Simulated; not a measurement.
# LuH2, Hartree-Fock: a self-consistent calculation at fixed positions

Program: an electronic-structure code (development build), plane waves with its own PAW datasets. The cell matches entry 9009021 of the Crystallography Open Database, at 1.044 times its volume per atom.

## Input

Lengths are in Å, energies in eV and positions fractional. Keys for the starting density, mixing and convergence are left out.

```yaml
crystal:
  lattice:
    - [0.0, 2.553231, 2.553231]
    - [2.553231, 0.0, 2.553231]
    - [2.553231, 2.553231, 0.0]
  atoms:
    - { symbol: Lu, position: [0.0, 0.0, 0.0] }
    - { symbol: H, position: [0.25, 0.25, 0.25] }
    - { symbol: H, position: [0.75, 0.75, 0.75] }
kpoints:
  mp_grid: { grid: [4, 4, 4], shift: [0, 0, 0] }
magnetization:
  spin_polarized: false
scf:
  occupations: { method: gaussian, width: 0.1017 }
hamiltonian:
  pseudopotentials: { kind: paw }
  xc: hf
basis:
  ecutwfc: 420
```

## Result

The hybrid ran on the mesh above. Its free energy and density were then corrected to a 6×6×6 mesh, by adding the change that a PBE run showed between the two meshes.

- Free energy: -14641.1010 eV per cell, -4880.3670 eV per atom (its zero depends on the PAW datasets)
- Valence electrons: 27
- k-points at the start of the run: 8
- Spin: not polarised

Electrons near each atom are the smooth valence density's integral over a sphere (radii in Å: Lu 1.40, H 0.66). The spheres may overlap, only waves up to 11 Å⁻¹ are summed, and the values aren't ionic charges.

| Atom | Electrons |
|---|---|
| Lu 1 | 22.74 |
| H 2 | 0.74 |
| H 3 | 0.74 |

Long-wave Fourier components of the smooth valence density, as its integral over the cell times exp(-iG·r), in electrons:

| h k l | d, Å | Re | Im |
|---|---|---|---|
| 0 0 1 | 2.948 | 16.9 | 0.00 |
| 0 1 0 | 2.948 | 16.9 | 0.00 |
| 1 0 0 | 2.948 | 16.9 | 0.00 |
| 1 1 1 | 2.948 | 16.9 | 0.00 |
| 0 1 1 | 2.553 | 14.1 | 0.00 |
| 1 0 1 | 2.553 | 14.1 | 0.00 |
| 1 1 0 | 2.553 | 14.1 | 0.00 |
| 0 1 -1 | 1.805 | 12.1 | 0.00 |
| 1 0 -1 | 1.805 | 12.1 | 0.00 |
| 1 1 2 | 1.805 | 12.1 | 0.00 |
| 1 -1 0 | 1.805 | 12.1 | 0.00 |
| 1 2 1 | 1.805 | 12.1 | 0.00 |
| 2 1 1 | 1.805 | 12.1 | 0.00 |
| 0 1 2 | 1.540 | 8.97 | 0.00 |

This state isn't known to be the ground state.
